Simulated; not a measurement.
# O7As2Mg2, PBE: a self-consistent calculation at fixed positions

Program: an electronic-structure code (development build), plane waves with its own PAW datasets. The cell matches entry 1528705 of the Crystallography Open Database, at 1.023 times its volume per atom.

## Input

Lengths are in Å, energies in eV and positions fractional. Keys for the starting density, mixing and convergence are left out.

```yaml
crystal:
  lattice:
    - [3.316784, 4.285522, 0.0]
    - [3.316784, -4.285522, 0.0]
    - [1.150708, 0.0, -4.656776]
  atoms:
    - { symbol: O, position: [0.395, 0.065, 0.292] }
    - { symbol: O, position: [0.935, 0.605, 0.708] }
    - { symbol: O, position: [0.605, 0.935, 0.708] }
    - { symbol: O, position: [0.065, 0.395, 0.292] }
    - { symbol: As, position: [0.23, 0.23, 0.108] }
    - { symbol: As, position: [0.77, 0.77, 0.892] }
    - { symbol: O, position: [0.406, 0.406, 0.761] }
    - { symbol: O, position: [0.594, 0.594, 0.239] }
    - { symbol: O, position: [0.0, 0.0, 0.0] }
    - { symbol: Mg, position: [0.303, 0.697, 0.5] }
    - { symbol: Mg, position: [0.697, 0.303, 0.5] }
kpoints:
  mp_grid: { grid: [4, 4, 4], shift: [0.0, 0.0, 0.5] }
magnetization:
  spin_polarized: false
scf:
  occupations: { method: fermi_dirac }
  lower_state_search: "off"
hamiltonian:
  pseudopotentials: { kind: paw }
  xc: pbe
basis:
  ecutwfc: 420
```

## Result

- Free energy: -17534.5180 eV per cell, -1594.0471 eV per atom (its zero depends on the PAW datasets)
- Energy extrapolated to zero smearing: -17534.5180 eV per cell
- Valence electrons: 92
- k-points at the start of the run: 20
- Spin: not polarised

Electrons near each atom are the smooth valence density's integral over a sphere (radii in Å: O 0.95, As 1.40, Mg 1.40). The spheres may overlap, only waves up to 11 Å⁻¹ are summed, and the values aren't ionic charges.

| Atom | Electrons |
|---|---|
| O 1 | 5.83 |
| O 2 | 5.83 |
| O 3 | 5.83 |
| O 4 | 5.83 |
| As 5 | 16.48 |
| As 6 | 16.48 |
| O 7 | 5.74 |
| O 8 | 5.74 |
| O 9 | 5.92 |
| Mg 10 | 9.47 |
| Mg 11 | 9.47 |

Long-wave Fourier components of the smooth valence density, as its integral over the cell times exp(-iG·r), in electrons:

| h k l | d, Å | Re | Im |
|---|---|---|---|
| 0 1 0 | 5.149 | -4.73 | 0.00 |
| 1 0 0 | 5.149 | -4.73 | 0.00 |
| 0 0 1 | 4.657 | 2.73 | 0.00 |
| 1 -1 0 | 4.285 | 16.3 | 0.00 |
| 0 1 1 | 3.839 | -6.72 | 0.00 |
| 1 0 1 | 3.839 | -6.72 | 0.00 |
| 1 1 0 | 3.220 | -15.2 | 0.00 |
| 0 1 -1 | 3.165 | 26.9 | 0.00 |
| 1 0 -1 | 3.165 | 26.9 | 0.00 |
| 1 -1 1 | 3.153 | 34.5 | 0.00 |
| 1 -1 -1 | 3.153 | 34.5 | 0.00 |
| 1 1 1 | 3.007 | -35.3 | 0.00 |
| 1 -2 0 | 2.611 | 8.69 | 0.00 |
| 2 -1 0 | 2.611 | 8.69 | 0.00 |

This state isn't known to be the ground state.
